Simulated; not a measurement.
# Ga4S6, r2SCAN: a self-consistent calculation at fixed positions

Program: an electronic-structure code (development build), plane waves with its own PAW datasets. The cell is strained, with displaced atoms. It was generated, and needn't be a real material.

## Input

Lengths are in Å, energies in eV and positions fractional. Keys for the starting density, mixing and convergence are left out.

```yaml
crystal:
  lattice:
    - [-0.018644, 6.5392, -0.02837]
    - [5.672605, -3.285791, 0.015831]
    - [3.703975, 0.016056, -6.095965]
  atoms:
    - { symbol: Ga, position: [0.426557, 0.066818, 0.8774] }
    - { symbol: Ga, position: [0.638515, 0.095549, 0.368983] }
    - { symbol: Ga, position: [0.107755, 0.408999, 0.879009] }
    - { symbol: Ga, position: [0.286224, 0.401004, 0.374632] }
    - { symbol: S, position: [0.097015, 0.009565, 0.029999] }
    - { symbol: S, position: [0.935257, 0.997732, 0.503903] }
    - { symbol: S, position: [0.240426, 0.692479, 0.474072] }
    - { symbol: S, position: [0.464602, 0.691891, 0.996612] }
    - { symbol: S, position: [0.767095, 0.35328, 0.97961] }
    - { symbol: S, position: [0.572447, 0.353779, 0.488435] }
kpoints:
  mp_grid: { grid: [4, 4, 3], shift: [0.0, 0.5, 0.5] }
magnetization:
  spin_polarized: false
scf:
  occupations: { method: fermi_dirac, width: 0.0237 }
  lower_state_search: "off"
hamiltonian:
  pseudopotentials: { kind: paw }
  xc: r2scan
basis:
  ecutwfc: 500
```

## Result

- Free energy: -20602.9889 eV per cell, -2060.2989 eV per atom (its zero depends on the PAW datasets)
- Energy extrapolated to zero smearing: -20602.9889 eV per cell
- Valence electrons: 88
- k-points at the start of the run: 24
- Spin: not polarised

Electrons near each atom are the smooth valence density's integral over a sphere (radii in Å: Ga 1.40, S 1.32). The spheres may overlap, only waves up to 11 Å⁻¹ are summed, and the values aren't ionic charges.

| Atom | Electrons |
|---|---|
| Ga 1 | 12.18 |
| Ga 2 | 12.01 |
| Ga 3 | 12.18 |
| Ga 4 | 12.42 |
| S 5 | 5.35 |
| S 6 | 5.31 |
| S 7 | 5.31 |
| S 8 | 5.31 |
| S 9 | 5.46 |
| S 10 | 5.45 |

Long-wave Fourier components of the smooth valence density, as its integral over the cell times exp(-iG·r), in electrons:

| h k l | d, Å | Re | Im |
|---|---|---|---|
| 0 0 1 | 6.097 | 0.61 | -1.88 |
| 1 -1 0 | 5.442 | -11.4 | 10.8 |
| 1 0 0 | 5.395 | -10.7 | -14.2 |
| 0 1 1 | 5.391 | -0.59 | 0.58 |
| 0 1 0 | 4.841 | 1.46 | -21.7 |
| 1 0 1 | 4.809 | 9.97 | 0.47 |
| 1 -1 -1 | 4.794 | -11.8 | 1.21 |
| 1 -1 1 | 3.585 | -0.58 | -9.23 |
| 1 0 -1 | 3.551 | -0.11 | -9.75 |
| 0 1 2 | 3.537 | 19.6 | -1.03 |
| 1 -2 -1 | 3.277 | 0.49 | -29.6 |
| 2 -1 0 | 3.269 | 20.2 | 0.57 |
| 1 1 1 | 3.261 | 0.45 | -32.6 |
| 0 1 -1 | 3.090 | 1.61 | 1.01 |

This state isn't known to be the ground state.
